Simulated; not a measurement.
# CuO, B3LYP: a self-consistent calculation at fixed positions

Program: an electronic-structure code (development build), plane waves with its own PAW datasets. The cell is a known structure type with other elements put in, at an estimated volume. It was generated, and needn't be a real material.

## Input

Lengths are in Å, energies in eV and positions fractional. Keys for the starting density, mixing and convergence are left out.

```yaml
crystal:
  lattice:
    - [3.739721, 0.0, 0.0]
    - [0.0, 5.846165, 0.0]
    - [0.0, 0.0, 3.473684]
  atoms:
    - { symbol: Cu, position: [0.0, 0.0, 0.0], spin: 1.0 }
    - { symbol: O, position: [0.5, 0.0, 0.0] }
kpoints:
  mp_grid: { grid: [5, 3, 5], shift: [0, 0, 0] }
magnetization:
  spin_polarized: true
scf:
  occupations: { method: gaussian, width: 0.1129 }
  lower_state_search: full
hamiltonian:
  pseudopotentials: { kind: paw }
  xc: b3lyp
basis:
  ecutwfc: 420
```

## Result

- Free energy: -7198.9325 eV per cell, -3599.4662 eV per atom (its zero depends on the PAW datasets)
- Energy extrapolated to zero smearing: -7198.9324 eV per cell
- Valence electrons: 25
- k-points at the start of the run: 18
- Spin: collinear
- Total spin moment of the cell: about 1.0 μB

Electrons near each atom are the smooth valence density's integral over a sphere (radii in Å: Cu 1.40, O 0.95). The spheres may overlap, only waves up to 11 Å⁻¹ are summed, and the values aren't ionic charges. The spin moments are the program's own, from other spheres that don't overlap.

| Atom | Electrons | Spin moment, μB |
|---|---|---|
| Cu 1 | 18.59 | 0.39 |
| O 2 | 5.49 | 0.61 |

Long-wave Fourier components of the smooth valence density, as its integral over the cell times exp(-iG·r), in electrons:

| h k l | d, Å | Re | Im |
|---|---|---|---|
| 0 1 0 | 5.846 | 23.0 | 0.00 |
| 1 0 0 | 3.740 | 10.6 | 0.00 |
| 0 0 1 | 3.474 | 20.2 | 0.00 |
| 1 1 0 | 3.150 | 10.2 | 0.00 |
| 1 -1 0 | 3.150 | 10.2 | 0.00 |
| 0 1 1 | 2.986 | 18.9 | 0.00 |
| 0 1 -1 | 2.986 | 18.9 | 0.00 |
| 0 2 0 | 2.923 | 18.6 | 0.00 |
| 1 0 1 | 2.545 | 9.51 | 0.00 |
| 1 0 -1 | 2.545 | 9.51 | 0.00 |
| 1 1 1 | 2.334 | 9.19 | 0.00 |
| 1 1 -1 | 2.334 | 9.19 | 0.00 |
| 1 -1 1 | 2.334 | 9.19 | 0.00 |
| 1 -1 -1 | 2.334 | 9.19 | 0.00 |

This state isn't known to be the ground state.
